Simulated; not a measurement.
# Ag4Sb4S8, a composed functional: a self-consistent calculation at fixed positions

Program: an electronic-structure code (development build), plane waves with its own PAW datasets. The cell matches entry 9007478 of the Crystallography Open Database, at 1.013 times its volume per atom.

## Input

Lengths are in Å, energies in eV and positions fractional. Keys for the starting density, mixing and convergence are left out.

```yaml
crystal:
  lattice:
    - [6.4582745, 2.21485374, 0.0]
    - [6.4582745, -2.21485374, 0.0]
    - [1.99211307, 0.0, -13.1257525]
  atoms:
    - { symbol: Ag, position: [0.0, 0.0, 0.75] }
    - { symbol: Ag, position: [0.0, 0.0, 0.25] }
    - { symbol: Ag, position: [0.5264, 0.4918, 0.5004] }
    - { symbol: Ag, position: [0.4918, 0.5264, 0.0004] }
    - { symbol: Sb, position: [0.2153, 0.3017, 0.3793] }
    - { symbol: Sb, position: [0.3017, 0.2153, 0.8793] }
    - { symbol: Sb, position: [0.8012, 0.696, 0.6348] }
    - { symbol: Sb, position: [0.696, 0.8012, 0.1348] }
    - { symbol: S, position: [0.5211, 0.7703, 0.3125] }
    - { symbol: S, position: [0.7703, 0.5211, 0.8125] }
    - { symbol: S, position: [0.5321, 0.1903, 0.7059] }
    - { symbol: S, position: [0.1903, 0.5321, 0.2059] }
    - { symbol: S, position: [0.2976, 0.9346, 0.5928] }
    - { symbol: S, position: [0.9346, 0.2976, 0.0928] }
    - { symbol: S, position: [0.7365, 0.0567, 0.4243] }
    - { symbol: S, position: [0.0567, 0.7365, 0.9243] }
kpoints:
  mp_grid: { grid: [4, 4, 2], shift: [0.0, 0.0, 0.0] }
magnetization:
  spin_polarized: false
scf:
  occupations: { method: fermi_dirac }
  lower_state_search: "off"
hamiltonian:
  pseudopotentials: { kind: paw }
  xc:
    exchange: { pbe: { weight: 1.0, kappa: 1.149, mu: 0.1023 } }
    correlation: pbesol
basis:
  ecutwfc: 420
```

## Result

- Free energy: -62628.8987 eV per cell, -3914.3062 eV per atom (its zero depends on the PAW datasets)
- Energy extrapolated to zero smearing: -62628.8969 eV per cell
- Valence electrons: 184
- k-points at the start of the run: 14
- Spin: not polarised

Electrons near each atom are the smooth valence density's integral over a sphere (radii in Å: Ag 1.40, Sb 1.40, S 1.32). The spheres may overlap, only waves up to 11 Å⁻¹ are summed, and the values aren't ionic charges.

| Atom | Electrons |
|---|---|
| Ag 1 | 18.05 |
| Ag 2 | 18.05 |
| Ag 3 | 18.02 |
| Ag 4 | 18.02 |
| Sb 5 | 12.91 |
| Sb 6 | 12.91 |
| Sb 7 | 12.98 |
| Sb 8 | 12.98 |
| S 9 | 5.24 |
| S 10 | 5.24 |
| S 11 | 5.32 |
| S 12 | 5.32 |
| S 13 | 5.29 |
| S 14 | 5.29 |
| S 15 | 5.27 |
| S 16 | 5.27 |

Long-wave Fourier components of the smooth valence density, as the integral over the cell of the density times exp(-iG·r), in electrons:

| h k l | d, Å | Re | Im |
|---|---|---|---|
| 0 0 2 | 6.563 | -7.63 | 0.73 |
| 1 1 0 | 6.385 | 16.5 | -1.72 |
| 1 1 2 | 4.964 | -1.39 | -3.28 |
| 1 1 -2 | 4.268 | 12.2 | -3.24 |
| 1 0 0 | 4.185 | -1.07 | 3.28 |
| 0 1 0 | 4.185 | -1.07 | 3.28 |
| 1 0 1 | 4.045 | -0.89 | -3.70 |
| 0 1 1 | 4.045 | 0.89 | 3.70 |
| 1 0 -1 | 3.932 | 3.32 | -2.74 |
| 0 1 -1 | 3.932 | -3.32 | 2.74 |
| 1 0 2 | 3.610 | -19.6 | -3.10 |
| 0 1 2 | 3.610 | -19.6 | -3.10 |
| 1 0 -2 | 3.453 | -79.0 | -0.61 |
| 0 1 -2 | 3.453 | -79.0 | -0.61 |

This state isn't known to be the ground state.
